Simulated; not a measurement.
# Ru4Er6, PBE: a self-consistent calculation at fixed positions

Program: an electronic-structure code (development build), plane waves with its own PAW datasets. The cell is disordered. It was generated, and needn't be a real material.

## Input

Lengths are in Å, energies in eV and positions fractional. Keys for the starting density, mixing and convergence are left out.

```yaml
crystal:
  lattice:
    - [6.529979, -0.510528, 0.444582]
    - [-0.408844, 5.837092, 0.14782]
    - [-0.246708, -0.26745, 5.769505]
  atoms:
    - { symbol: Ru, position: [0.77769, 0.498571, 0.39739] }
    - { symbol: Ru, position: [0.467444, 0.162831, 0.284367] }
    - { symbol: Ru, position: [0.23679, 0.913031, 0.876054] }
    - { symbol: Ru, position: [0.490572, 0.796408, 0.573271] }
    - { symbol: Er, position: [0.124594, 0.826408, 0.33591] }
    - { symbol: Er, position: [0.496665, 0.657475, 0.112113] }
    - { symbol: Er, position: [0.096318, 0.307256, 0.1788] }
    - { symbol: Er, position: [0.522543, 0.288789, 0.746674] }
    - { symbol: Er, position: [0.825391, 0.963411, 0.841645] }
    - { symbol: Er, position: [0.110869, 0.446798, 0.681586] }
kpoints:
  mp_grid: { grid: [3, 3, 3], shift: [0.0, 0.5, 0.5] }
magnetization:
  spin_polarized: false
scf:
  occupations: { method: fermi_dirac }
  lower_state_search: "off"
hamiltonian:
  pseudopotentials: { kind: paw }
  xc: pbe
basis:
  ecutwfc: 420
```

## Result

- Free energy: -96028.3790 eV per cell, -9602.8379 eV per atom (its zero depends on the PAW datasets)
- Energy extrapolated to zero smearing: -96026.9046 eV per cell
- Valence electrons: 196
- k-points at the start of the run: 14
- Spin: not polarised

Electrons near each atom are the smooth valence density's integral over a sphere (radii in Å: Ru 1.40, Er 1.40). The spheres may overlap, only waves up to 11 Å⁻¹ are summed, and the values aren't ionic charges.

| Atom | Electrons |
|---|---|
| Ru 1 | 15.13 |
| Ru 2 | 15.07 |
| Ru 3 | 15.21 |
| Ru 4 | 15.17 |
| Er 5 | 20.32 |
| Er 6 | 20.29 |
| Er 7 | 20.31 |
| Er 8 | 20.26 |
| Er 9 | 20.16 |
| Er 10 | 20.23 |

Long-wave Fourier components of the smooth valence density, as its integral over the cell times exp(-iG·r), in electrons:

| h k l | d, Å | Re | Im |
|---|---|---|---|
| 1 0 0 | 6.493 | -9.52 | -21.9 |
| 0 1 0 | 5.791 | -3.39 | 3.10 |
| 0 0 1 | 5.778 | -1.51 | 0.52 |
| 1 -1 0 | 4.671 | -4.08 | 2.52 |
| 1 0 1 | 4.374 | -13.0 | -7.58 |
| 1 0 -1 | 4.261 | 9.56 | 2.34 |
| 0 1 -1 | 4.119 | 8.13 | -12.5 |
| 0 1 1 | 4.062 | 21.2 | 7.19 |
| 1 1 0 | 4.041 | 0.57 | -4.66 |
| 1 -1 1 | 3.687 | 10.7 | 18.7 |
| 1 -1 -1 | 3.580 | 33.7 | 23.2 |
| 1 1 1 | 3.322 | -21.2 | -0.26 |
| 1 1 -1 | 3.301 | 43.2 | -0.93 |
| 2 0 0 | 3.247 | 28.9 | -28.6 |

This state isn't known to be the ground state.
